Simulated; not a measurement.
# Ag2Al2O4, PBE: a self-consistent calculation at fixed positions

Program: an electronic-structure code (development build), plane waves with its own PAW datasets. The cell is strained, with displaced atoms. It was generated, and needn't be a real material.

## Input

Lengths are in Å, energies in eV and positions fractional. Keys for the starting density, mixing and convergence are left out.

```yaml
crystal:
  lattice:
    - [2.751251, -0.002076, -0.008908]
    - [-1.377424, 2.398424, 0.008142]
    - [-0.035002, 0.016732, 10.972085]
  atoms:
    - { symbol: Ag, position: [0.277883, 0.652004, 0.245591] }
    - { symbol: Ag, position: [0.676989, 0.367073, 0.763989] }
    - { symbol: Al, position: [0.950789, 0.935922, 0.006113] }
    - { symbol: Al, position: [0.024328, 0.0322, 0.496782] }
    - { symbol: O, position: [0.335083, 0.600758, 0.098677] }
    - { symbol: O, position: [0.707796, 0.352521, 0.579056] }
    - { symbol: O, position: [0.411464, 0.696298, 0.437861] }
    - { symbol: O, position: [0.62778, 0.300773, 0.921908] }
kpoints:
  mp_grid: { grid: [7, 7, 2], shift: [0.0, 0.5, 0.0] }
magnetization:
  spin_polarized: false
scf:
  occupations: { method: fermi_dirac, width: 0.081 }
  lower_state_search: "off"
hamiltonian:
  pseudopotentials: { kind: paw }
  xc: pbe
basis:
  ecutwfc: 420
```

## Result

- Free energy: -18524.0244 eV per cell, -2315.5031 eV per atom (its zero depends on the PAW datasets)
- Energy extrapolated to zero smearing: -18524.0244 eV per cell
- Valence electrons: 68
- k-points at the start of the run: 50
- Spin: not polarised

Electrons near each atom are the smooth valence density's integral over a sphere (radii in Å: Ag 1.40, Al 1.40, O 0.95). The spheres may overlap, only waves up to 11 Å⁻¹ are summed, and the values aren't ionic charges.

| Atom | Electrons |
|---|---|
| Ag 1 | 19.34 |
| Ag 2 | 19.02 |
| Al 3 | 4.62 |
| Al 4 | 6.06 |
| O 5 | 6.22 |
| O 6 | 5.98 |
| O 7 | 6.08 |
| O 8 | 6.12 |

Long-wave Fourier components of the smooth valence density, as the integral over the cell of the density times exp(-iG·r), in electrons:

| h k l | d, Å | Re | Im |
|---|---|---|---|
| 0 0 1 | 10.972 | 1.41 | -0.27 |
| 0 0 2 | 5.486 | -17.5 | 0.49 |
| 0 0 3 | 3.657 | -8.20 | 0.87 |
| 0 0 4 | 2.743 | 17.1 | -1.20 |
| 0 1 0 | 2.397 | -20.5 | 0.00 |
| 1 -1 0 | 2.388 | -16.1 | -1.09 |
| 1 0 0 | 2.385 | -15.0 | 0.27 |
| 0 1 1 | 2.344 | 20.2 | -2.68 |
| 0 1 -1 | 2.341 | -22.5 | -2.03 |
| 1 -1 -1 | 2.337 | -22.5 | -3.33 |
| 1 0 -1 | 2.332 | 23.9 | 1.01 |
| 1 -1 1 | 2.330 | 23.2 | 0.63 |
| 1 0 1 | 2.328 | -24.8 | -3.05 |
| 0 1 2 | 2.199 | 9.80 | 0.71 |

This state isn't known to be the ground state.
